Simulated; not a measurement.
# Mg4Pd4Eu4, PBE: a self-consistent calculation at fixed positions

Program: an electronic-structure code (development build), plane waves with its own PAW datasets. The cell matches entry 1536950 of the Crystallography Open Database, at 1.009 times its volume per atom.

## Input

Lengths are in Å, energies in eV and positions fractional. Keys for the starting density, mixing and convergence are left out.

```yaml
crystal:
  lattice:
    - [7.561681, 0.0, 0.0]
    - [0.0, 4.416238, 0.0]
    - [0.0, 0.0, 8.689338]
  atoms:
    - { symbol: Mg, position: [0.1368, 0.25, 0.0623] }
    - { symbol: Mg, position: [0.3632, 0.75, 0.5623] }
    - { symbol: Mg, position: [0.6368, 0.25, 0.4377] }
    - { symbol: Mg, position: [0.8632, 0.75, 0.9377] }
    - { symbol: Pd, position: [0.2748, 0.25, 0.37819] }
    - { symbol: Pd, position: [0.2252, 0.75, 0.87819] }
    - { symbol: Pd, position: [0.7748, 0.25, 0.12181] }
    - { symbol: Pd, position: [0.7252, 0.75, 0.62181] }
    - { symbol: Eu, position: [0.0298, 0.25, 0.67711] }
    - { symbol: Eu, position: [0.4702, 0.75, 0.17711] }
    - { symbol: Eu, position: [0.5298, 0.25, 0.82289] }
    - { symbol: Eu, position: [0.9702, 0.75, 0.32289] }
kpoints:
  mp_grid: { grid: [3, 4, 2], shift: [0.0, 0.0, 0.5] }
magnetization:
  spin_polarized: false
scf:
  occupations: { method: fermi_dirac }
  lower_state_search: "off"
hamiltonian:
  pseudopotentials: { kind: paw }
  xc: pbe
basis:
  ecutwfc: 420
```

## Result

- Free energy: -70633.4370 eV per cell, -5886.1198 eV per atom (its zero depends on the PAW datasets)
- Energy extrapolated to zero smearing: -70631.6290 eV per cell
- Valence electrons: 180
- k-points at the start of the run: 6
- Spin: not polarised

Electrons near each atom are the smooth valence density's integral over a sphere (radii in Å: Mg 1.40, Pd 1.40, Eu 1.40). The spheres may overlap, only waves up to 11 Å⁻¹ are summed, and the values aren't ionic charges.

| Atom | Electrons |
|---|---|
| Mg 1 | 8.99 |
| Mg 2 | 8.99 |
| Mg 3 | 8.99 |
| Mg 4 | 8.99 |
| Pd 5 | 17.24 |
| Pd 6 | 17.24 |
| Pd 7 | 17.24 |
| Pd 8 | 17.24 |
| Eu 9 | 14.69 |
| Eu 10 | 14.69 |
| Eu 11 | 14.69 |
| Eu 12 | 14.69 |

Long-wave Fourier components of the smooth valence density, as its integral over the cell times exp(-iG·r), in electrons:

| h k l | d, Å | Re | Im |
|---|---|---|---|
| 1 0 1 | 5.704 | 4.06 | 0.00 |
| 1 0 -1 | 5.704 | 4.06 | 0.00 |
| 0 0 2 | 4.345 | -4.80 | 0.00 |
| 0 1 1 | 3.937 | -8.48 | 0.00 |
| 0 1 -1 | 3.937 | 8.48 | 0.00 |
| 2 0 0 | 3.781 | -13.8 | 0.00 |
| 1 0 2 | 3.767 | 30.2 | 0.00 |
| 1 0 -2 | 3.767 | -30.2 | 0.00 |
| 1 1 1 | 3.492 | 19.4 | 0.00 |
| 1 1 -1 | 3.492 | 19.4 | 0.00 |
| 1 -1 1 | 3.492 | -19.4 | 0.00 |
| 1 -1 -1 | 3.492 | -19.4 | 0.00 |
| 2 0 1 | 3.467 | 13.8 | 0.00 |
| 2 0 -1 | 3.467 | -13.8 | 0.00 |

This state isn't known to be the ground state.
